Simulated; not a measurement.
# Zr2In, r2SCAN: a self-consistent calculation at fixed positions

Program: an electronic-structure code (development build), plane waves with its own PAW datasets. The cell is a known structure type with other elements put in, then strained and with its atoms displaced. It was generated, and needn't be a real material.

## Input

Lengths are in Å, energies in eV and positions fractional. Keys for the starting density, mixing and convergence are left out.

```yaml
crystal:
  lattice:
    - [0.02551, 3.558983, 0.065708]
    - [3.520284, 0.02551, 0.048497]
    - [1.687672, 1.676775, -6.090313]
  atoms:
    - { symbol: Zr, position: [0.427238, 0.321494, 0.333802] }
    - { symbol: Zr, position: [0.701421, 0.691933, 0.687001] }
    - { symbol: In, position: [0.042984, 0.046278, 0.938625] }
kpoints:
  mp_grid: { grid: [5, 5, 3], shift: [0.0, 0.5, 0.5] }
magnetization:
  spin_polarized: false
scf:
  occupations: { method: fermi_dirac }
  lower_state_search: "off"
hamiltonian:
  pseudopotentials: { kind: paw }
  xc: r2scan
basis:
  ecutwfc: 500
```

## Result

- Free energy: -14001.8667 eV per cell, -4667.2889 eV per atom (its zero depends on the PAW datasets)
- Energy extrapolated to zero smearing: -14001.8360 eV per cell
- Valence electrons: 37
- k-points at the start of the run: 38
- Spin: not polarised

Electrons near each atom are the smooth valence density's integral over a sphere (radii in Å: Zr 1.40, In 1.40). The spheres may overlap, only waves up to 11 Å⁻¹ are summed, and the values aren't ionic charges.

| Atom | Electrons |
|---|---|
| Zr 1 | 9.74 |
| Zr 2 | 9.93 |
| In 3 | 11.60 |

Long-wave Fourier components of the smooth valence density, as its integral over the cell times exp(-iG·r), in electrons:

| h k l | d, Å | Re | Im |
|---|---|---|---|
| 0 0 1 | 6.143 | 1.53 | 4.83 |
| 1 0 0 | 3.451 | 0.12 | 1.28 |
| 0 1 0 | 3.408 | 2.83 | -2.12 |
| 1 0 1 | 3.383 | 3.71 | 3.24 |
| 0 1 1 | 3.359 | -0.17 | 1.65 |
| 0 0 2 | 3.071 | -1.52 | 6.37 |
| 1 0 -1 | 2.736 | 15.0 | -7.54 |
| 0 1 -1 | 2.706 | 15.5 | -4.04 |
| 1 0 2 | 2.638 | 14.3 | -1.80 |
| 0 1 2 | 2.634 | 15.3 | 1.41 |
| 1 1 1 | 2.519 | 14.2 | -5.57 |
| 1 -1 0 | 2.485 | 14.3 | -2.91 |
| 1 1 0 | 2.369 | 1.72 | -1.51 |
| 1 -1 -1 | 2.309 | 4.13 | -1.64 |

This state isn't known to be the ground state.
